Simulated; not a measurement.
# Ir4Ge4Ba2, r2SCAN: a self-consistent calculation at fixed positions

Program: an electronic-structure code (development build), plane waves with its own PAW datasets. The cell is a slab in vacuum. It was generated, and needn't be a real material.

## Input

Lengths are in Å, energies in eV and positions fractional. Keys for the starting density, mixing and convergence are left out.

```yaml
crystal:
  lattice:
    - [4.382239, 0.0, 0.0]
    - [0.023106, 4.208339, 0.0]
    - [0.0, 0.0, 25.99310057]
  atoms:
    - { symbol: Ir, position: [0.021035, 0.994325, 0.5345982] }
    - { symbol: Ir, position: [0.513083, 0.494727, 0.52852858] }
    - { symbol: Ge, position: [0.021354, 0.502132, 0.463382] }
    - { symbol: Ge, position: [0.58864, 0.000665, 0.58592919] }
    - { symbol: Ba, position: [0.015928, 0.548937, 0.62351192] }
    - { symbol: Ba, position: [0.524204, 0.92559, 0.42375476] }
    - { symbol: Ge, position: [0.935047, 0.943851, 0.32700985] }
    - { symbol: Ge, position: [0.516341, 0.451059, 0.33860111] }
    - { symbol: Ir, position: [0.926165, 0.451639, 0.38825234] }
    - { symbol: Ir, position: [0.518684, 0.965645, 0.67299015] }
kpoints:
  mp_grid: { grid: [4, 4, 1], shift: [0.0, 0.0, 0.0] }
magnetization:
  spin_polarized: false
scf:
  occupations: { method: fermi_dirac }
  lower_state_search: "off"
hamiltonian:
  pseudopotentials: { kind: paw }
  xc: r2scan
efield:
  axis: 3
  dipole_correction: true
  amplitude: 0.08
basis:
  ecutwfc: 500
```

## Result

- Free energy: -76930.4330 eV per cell, -7693.0433 eV per atom (its zero depends on the PAW datasets)
- Energy extrapolated to zero smearing: -76930.3416 eV per cell
- Valence electrons: 144
- k-points at the start of the run: 10
- Spin: not polarised

Electrons near each atom are the smooth valence density's integral over a sphere (radii in Å: Ir 1.40, Ge 1.40, Ba 1.40). The spheres may overlap, only waves up to 11 Å⁻¹ are summed, and the values aren't ionic charges.

| Atom | Electrons |
|---|---|
| Ir 1 | 15.95 |
| Ir 2 | 15.91 |
| Ge 3 | 13.85 |
| Ge 4 | 13.59 |
| Ba 5 | 7.53 |
| Ba 6 | 7.62 |
| Ge 7 | 12.78 |
| Ge 8 | 13.16 |
| Ir 9 | 16.76 |
| Ir 10 | 15.90 |

Long-wave Fourier components of the smooth valence density, as the integral over the cell of the density times exp(-iG·r), in electrons:

| h k l | d, Å | Re | Im |
|---|---|---|---|
| 0 0 1 | 25.993 | -109 | -7.12 |
| 0 0 2 | 12.997 | 34.2 | 5.69 |
| 0 0 3 | 8.664 | 19.2 | 5.09 |
| 0 0 4 | 6.498 | -20.6 | -17.8 |
| 0 0 5 | 5.199 | -7.78 | 23.2 |
| 1 0 0 | 4.382 | -0.52 | 17.4 |
| 0 0 6 | 4.332 | 23.4 | -18.5 |
| 1 0 1 | 4.321 | 1.56 | -30.5 |
| 1 0 -1 | 4.321 | -8.23 | 7.70 |
| 0 1 0 | 4.208 | -0.26 | 3.72 |
| 0 1 1 | 4.154 | 0.77 | 19.6 |
| 0 1 -1 | 4.154 | 9.36 | -23.4 |
| 1 0 2 | 4.152 | 5.39 | 21.3 |
| 1 0 -2 | 4.152 | 14.9 | -24.3 |

This state isn't known to be the ground state.
